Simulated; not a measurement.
# HSiGaCa, PBE: a self-consistent calculation at fixed positions

Program: an electronic-structure code (development build), plane waves with its own PAW datasets. The cell is strained, with displaced atoms. It was generated, and needn't be a real material.

## Input

Lengths are in Å, energies in eV and positions fractional. Keys for the starting density, mixing and convergence are left out.

```yaml
crystal:
  lattice:
    - [3.942699, 0.098946, -0.074686]
    - [-1.88566, 3.303964, 0.115079]
    - [-0.086948, 0.104499, 4.737882]
  atoms:
    - { symbol: H, position: [0.755424, 0.375754, 0.949525] }
    - { symbol: Si, position: [0.293895, 0.629848, 0.444624] }
    - { symbol: Ga, position: [0.728202, 0.369722, 0.518247] }
    - { symbol: Ca, position: [0.985405, 0.956077, 0.997619] }
kpoints:
  mp_grid: { grid: [5, 5, 4], shift: [0.5, 0.0, 0.0] }
magnetization:
  spin_polarized: false
scf:
  occupations: { method: fermi_dirac, width: 0.0573 }
  lower_state_search: "off"
hamiltonian:
  pseudopotentials: { kind: paw }
  xc: pbe
basis:
  ecutwfc: 420
```

## Result

- Free energy: -6251.4901 eV per cell, -1562.8725 eV per atom (its zero depends on the PAW datasets)
- Energy extrapolated to zero smearing: -6251.4868 eV per cell
- Valence electrons: 28
- k-points at the start of the run: 51
- Spin: not polarised

Electrons near each atom are the smooth valence density's integral over a sphere (radii in Å: H 0.66, Si 1.40, Ga 1.40, Ca 1.40). The spheres may overlap, only waves up to 11 Å⁻¹ are summed, and the values aren't ionic charges.

| Atom | Electrons |
|---|---|
| H 1 | 0.67 |
| Si 2 | 3.81 |
| Ga 3 | 12.55 |
| Ca 4 | 8.58 |

Long-wave Fourier components of the smooth valence density, as its integral over the cell times exp(-iG·r), in electrons:

| h k l | d, Å | Re | Im |
|---|---|---|---|
| 0 0 1 | 4.731 | -4.82 | 0.78 |
| 1 0 0 | 3.473 | 4.52 | 9.51 |
| 0 1 0 | 3.348 | -2.31 | -4.81 |
| 1 -1 0 | 3.319 | -1.45 | -7.83 |
| 1 0 -1 | 2.814 | 8.27 | -6.65 |
| 0 1 1 | 2.795 | 12.2 | 6.13 |
| 1 -1 -1 | 2.792 | 9.41 | 5.11 |
| 1 0 1 | 2.786 | 5.15 | -6.56 |
| 0 1 -1 | 2.675 | 9.62 | 7.13 |
| 1 -1 1 | 2.648 | 11.2 | 4.04 |
| 0 0 2 | 2.366 | 12.9 | -1.05 |
| 1 1 0 | 1.986 | 9.16 | -3.03 |
| 1 -1 -2 | 1.980 | -0.04 | -6.99 |
| 0 1 2 | 1.976 | -2.41 | -3.27 |

This state isn't known to be the ground state.
